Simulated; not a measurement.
# Mn2Fe4Si2, r2SCAN +U with spin-orbit coupling: a self-consistent calculation at fixed positions

Program: an electronic-structure code (development build), plane waves with its own PAW datasets. The cell matches entry 1539791 of the Crystallography Open Database, at 1.039 times its volume per atom.

## Input

Lengths are in Å, energies in eV and positions fractional. Keys for the starting density, mixing and convergence are left out.

```yaml
crystal:
  lattice:
    - [2.830845, 2.830845, 5.66169]
    - [5.66169, 2.830845, 2.830845]
    - [2.830845, 5.66169, 2.830845]
  atoms:
    - { symbol: Mn, position: [0.0, 0.0, 0.0], spin: 4.5, spin_axis: [0.40825, 0.8165, 0.40825] }
    - { symbol: Mn, position: [0.5, 0.5, 0.5], spin: -4.5, spin_axis: [0.40825, 0.8165, 0.40825] }
    - { symbol: Fe, position: [0.125, 0.125, 0.125], spin: 4, spin_axis: [0.40825, 0.8165, 0.40825] }
    - { symbol: Fe, position: [0.625, 0.625, 0.625], spin: -4, spin_axis: [0.40825, 0.8165, 0.40825] }
    - { symbol: Fe, position: [0.375, 0.375, 0.375], spin: 4, spin_axis: [0.40825, 0.8165, 0.40825] }
    - { symbol: Fe, position: [0.875, 0.875, 0.875], spin: -4, spin_axis: [0.40825, 0.8165, 0.40825] }
    - { symbol: Si, position: [0.25, 0.25, 0.25] }
    - { symbol: Si, position: [0.75, 0.75, 0.75] }
kpoints:
  mp_grid: { grid: [5, 5, 5], shift: [0.0, 0.0, 0.0] }
magnetization:
  noncollinear: true
  spin_orbit: true
scf:
  occupations: { method: fermi_dirac, width: 0.0117 }
hamiltonian:
  pseudopotentials: { kind: paw_fr }
  xc: r2scan
  hubbard:
    projectors: all-electron-ortho-atomic
    sites:
      - { species: Fe, l: d, u_eff: 6.52 }
      - { species: Mn, l: d, u_eff: 3.11 }
basis:
  ecutwfc: 500
```

## Result

- Free energy: -27006.2715 eV per cell, -3375.7839 eV per atom (its zero depends on the PAW datasets)
- Energy extrapolated to zero smearing: -27006.2709 eV per cell
- Valence electrons: 102
- k-points at the start of the run: 39
- Spin: spinor wavefunctions
- Total spin moment of the cell: about (0.0, 0.0, 0.0) μB

Electrons near each atom are the smooth valence density's integral over a sphere (radii in Å: Mn 1.40, Fe 1.40, Si 1.40). The spheres may overlap, only waves up to 11 Å⁻¹ are summed, and the values aren't ionic charges. The spin moments are the program's own, under a smooth weight round each atom that overlaps its neighbours', so an atom can show some of a neighbour's spin and they needn't add up to the total.

| Atom | Electrons | Spin moment (x, y, z), μB |
|---|---|---|
| Mn 1 | 14.87 | 1.48, 2.96, 1.48 |
| Mn 2 | 14.87 | -1.48, -2.96, -1.48 |
| Fe 3 | 16.17 | 1.03, 2.06, 1.03 |
| Fe 4 | 16.17 | -1.03, -2.06, -1.03 |
| Fe 5 | 16.17 | 1.05, 2.09, 1.05 |
| Fe 6 | 16.17 | -1.05, -2.09, -1.05 |
| Si 7 | 4.00 | -0.01, -0.01, -0.01 |
| Si 8 | 4.00 | 0.01, 0.01, 0.01 |

Eigenvalues of the Hubbard occupation matrices (spin and orbital together):

- Mn 1 3d: 0.12 0.13 0.16 0.20 0.20 0.96 0.96 0.96 0.98 0.98
- Mn 2 3d: 0.12 0.13 0.16 0.20 0.20 0.96 0.96 0.96 0.98 0.98
- Fe 3 3d: 0.05 0.07 0.09 0.87 0.90 0.94 0.95 0.96 0.97 0.97
- Fe 4 3d: 0.05 0.07 0.09 0.87 0.90 0.94 0.95 0.96 0.97 0.97
- Fe 5 3d: 0.08 0.08 0.09 0.89 0.89 0.94 0.95 0.96 0.98 0.98
- Fe 6 3d: 0.08 0.08 0.09 0.89 0.89 0.94 0.95 0.96 0.98 0.98

Long-wave Fourier components of the smooth valence density, as its integral over the cell times exp(-iG·r), in electrons:

| h k l | d, Å | Re | Im |
|---|---|---|---|
| 0 1 1 | 3.269 | 19.1 | -0.01 |
| 1 1 0 | 3.269 | 19.1 | -0.03 |
| 1 0 1 | 3.269 | 19.1 | -0.01 |
| 2 2 2 | 3.269 | 19.0 | -0.10 |
| 1 1 2 | 2.831 | -22.5 | -0.06 |
| 1 2 1 | 2.831 | -22.5 | -0.08 |
| 2 1 1 | 2.831 | -22.5 | -0.08 |
| 0 1 -1 | 2.002 | 48.9 | -0.01 |
| 1 0 -1 | 2.002 | 48.9 | -0.01 |
| 1 -1 0 | 2.002 | 48.7 | 0.00 |
| 2 3 3 | 2.002 | 48.9 | 0.00 |
| 3 2 3 | 2.002 | 48.9 | 0.00 |
| 3 3 2 | 2.002 | 48.9 | 0.03 |
| 3 4 3 | 1.707 | 13.0 | 0.02 |

This state isn't known to be the ground state.
